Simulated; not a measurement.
# Mn2Cr4O8, PBE: a self-consistent calculation at fixed positions

Program: an electronic-structure code (development build), plane waves with its own PAW datasets. The cell is a known structure type with other elements put in, then strained and with its atoms displaced. It was generated, and needn't be a real material.

## Input

Lengths are in Å, energies in eV and positions fractional. Keys for the starting density, mixing and convergence are left out.

```yaml
crystal:
  lattice:
    - [0.024813, 4.144752, 4.161347]
    - [4.335794, 0.022135, 4.164025]
    - [4.265046, 4.076682, 0.092883]
  atoms:
    - { symbol: Mn, position: [0.113442, 0.12787, 0.142239] }
    - { symbol: Mn, position: [0.864454, 0.853767, 0.881838] }
    - { symbol: Cr, position: [0.490093, 0.498193, 0.505064] }
    - { symbol: Cr, position: [0.991436, 0.49312, 0.512256] }
    - { symbol: Cr, position: [0.507177, 0.503078, 0.990527] }
    - { symbol: Cr, position: [0.505118, 0.019234, 0.485856] }
    - { symbol: O, position: [0.280817, 0.255385, 0.264142] }
    - { symbol: O, position: [0.293849, 0.74115, 0.722865] }
    - { symbol: O, position: [0.283331, 0.251626, 0.712325] }
    - { symbol: O, position: [0.721481, 0.288621, 0.755994] }
    - { symbol: O, position: [0.697683, 0.244878, 0.285688] }
    - { symbol: O, position: [0.72852, 0.731708, 0.760784] }
    - { symbol: O, position: [0.273401, 0.691628, 0.254475] }
    - { symbol: O, position: [0.719529, 0.754242, 0.275423] }
kpoints:
  mp_grid: { grid: [4, 4, 4], shift: [0.0, 0.0, 0.5] }
magnetization:
  spin_polarized: false
scf:
  occupations: { method: fermi_dirac }
  lower_state_search: "off"
hamiltonian:
  pseudopotentials: { kind: paw }
  xc: pbe
basis:
  ecutwfc: 420
```

## Result

- Free energy: -25844.6135 eV per cell, -1846.0438 eV per atom (its zero depends on the PAW datasets)
- Energy extrapolated to zero smearing: -25844.1958 eV per cell
- Valence electrons: 134
- k-points at the start of the run: 32
- Spin: not polarised

Electrons near each atom are the smooth valence density's integral over a sphere (radii in Å: Mn 1.40, Cr 1.40, O 0.95). The spheres may overlap, only waves up to 11 Å⁻¹ are summed, and the values aren't ionic charges.

| Atom | Electrons |
|---|---|
| Mn 1 | 14.47 |
| Mn 2 | 14.93 |
| Cr 3 | 14.36 |
| Cr 4 | 13.88 |
| Cr 5 | 14.61 |
| Cr 6 | 14.87 |
| O 7 | 5.76 |
| O 8 | 5.71 |
| O 9 | 5.74 |
| O 10 | 5.73 |
| O 11 | 5.82 |
| O 12 | 5.78 |
| O 13 | 5.73 |
| O 14 | 5.72 |

Long-wave Fourier components of the smooth valence density, as the integral over the cell of the density times exp(-iG·r), in electrons:

| h k l | d, Å | Re | Im |
|---|---|---|---|
| 1 1 1 | 4.864 | 8.83 | -2.10 |
| 1 0 0 | 4.827 | -14.1 | 1.96 |
| 0 1 0 | 4.826 | -10.9 | -1.09 |
| 0 0 1 | 4.720 | -10.1 | -0.40 |
| 0 1 1 | 4.287 | -3.05 | 0.04 |
| 1 1 0 | 4.115 | -1.72 | 2.12 |
| 1 0 1 | 4.099 | -0.46 | 2.60 |
| 1 2 1 | 3.003 | -21.7 | -3.89 |
| 1 -1 0 | 2.979 | 21.6 | -0.48 |
| 1 1 2 | 2.946 | -20.8 | 0.31 |
| 2 1 1 | 2.937 | -21.5 | -0.24 |
| 1 0 -1 | 2.935 | 21.7 | 3.30 |
| 0 1 -1 | 2.872 | 20.4 | 8.13 |
| 0 2 1 | 2.584 | -32.1 | 0.54 |

This state isn't known to be the ground state. Spin polarisation was switched off, and a magnetic state may lie much lower.
